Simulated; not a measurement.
# O6Bi2Ag2, PBE: a self-consistent calculation at fixed positions

Program: an electronic-structure code (development build), plane waves with its own PAW datasets. The cell is a slab in vacuum. It was generated, and needn't be a real material.

## Input

Lengths are in Å, energies in eV and positions fractional. Keys for the starting density, mixing and convergence are left out.

```yaml
crystal:
  lattice:
    - [6.222535, 0.0, 0.0]
    - [-2.366769, -5.067263, 0.0]
    - [0.0, 0.0, 13.803141]
  atoms:
    - { symbol: O, position: [0.623377, 0.144799, 0.177091] }
    - { symbol: O, position: [0.69529, 0.612687, 0.095708] }
    - { symbol: O, position: [0.542021, 0.63098, 0.323008] }
    - { symbol: O, position: [0.081031, 0.217665, 0.167084] }
    - { symbol: O, position: [0.053258, 0.700245, 0.22572] }
    - { symbol: O, position: [0.193925, 0.694146, 0.018377] }
    - { symbol: Bi, position: [0.938563, 0.443369, 0.122898] }
    - { symbol: Bi, position: [0.80346, 0.887968, 0.221939] }
    - { symbol: Ag, position: [0.359291, 0.175444, 0.044212] }
    - { symbol: Ag, position: [0.386822, 0.159297, 0.294083] }
kpoints:
  mp_grid: { grid: [3, 4, 1], shift: [0.0, 0.5, 0.0] }
magnetization:
  spin_polarized: false
scf:
  occupations: { method: fermi_dirac }
  lower_state_search: "off"
hamiltonian:
  pseudopotentials: { kind: paw }
  xc: pbe
basis:
  ecutwfc: 420
```

## Result

- Free energy: -43364.6147 eV per cell, -4336.4615 eV per atom (its zero depends on the PAW datasets)
- Energy extrapolated to zero smearing: -43364.5378 eV per cell
- Valence electrons: 104
- k-points at the start of the run: 6
- Spin: not polarised

Electrons near each atom are the smooth valence density's integral over a sphere (radii in Å: O 0.95, Bi 1.40, Ag 1.40). The spheres may overlap, only waves up to 11 Å⁻¹ are summed, and the values aren't ionic charges.

| Atom | Electrons |
|---|---|
| O 1 | 5.61 |
| O 2 | 5.55 |
| O 3 | 5.40 |
| O 4 | 5.73 |
| O 5 | 5.69 |
| O 6 | 5.40 |
| Bi 7 | 13.40 |
| Bi 8 | 12.87 |
| Ag 9 | 17.72 |
| Ag 10 | 17.78 |

Long-wave Fourier components of the smooth valence density, as its integral over the cell times exp(-iG·r), in electrons:

| h k l | d, Å | Re | Im |
|---|---|---|---|
| 0 0 1 | 13.803 | 40.3 | -72.8 |
| 0 0 2 | 6.902 | -19.3 | -30.5 |
| 1 0 0 | 5.638 | -7.48 | -7.22 |
| 1 0 1 | 5.219 | 8.94 | -2.23 |
| 1 0 -1 | 5.219 | 2.96 | -9.19 |
| 0 1 0 | 5.067 | 6.72 | -15.8 |
| 1 -1 0 | 4.952 | 5.94 | -26.0 |
| 0 1 1 | 4.757 | -12.6 | -16.4 |
| 0 1 -1 | 4.757 | 6.24 | -1.30 |
| 1 -1 1 | 4.661 | -19.3 | -18.0 |
| 1 -1 -1 | 4.661 | 8.89 | -4.65 |
| 0 0 3 | 4.601 | 5.39 | 0.29 |
| 1 0 2 | 4.366 | 7.01 | -31.0 |
| 1 0 -2 | 4.366 | -10.8 | 3.26 |

This state isn't known to be the ground state.
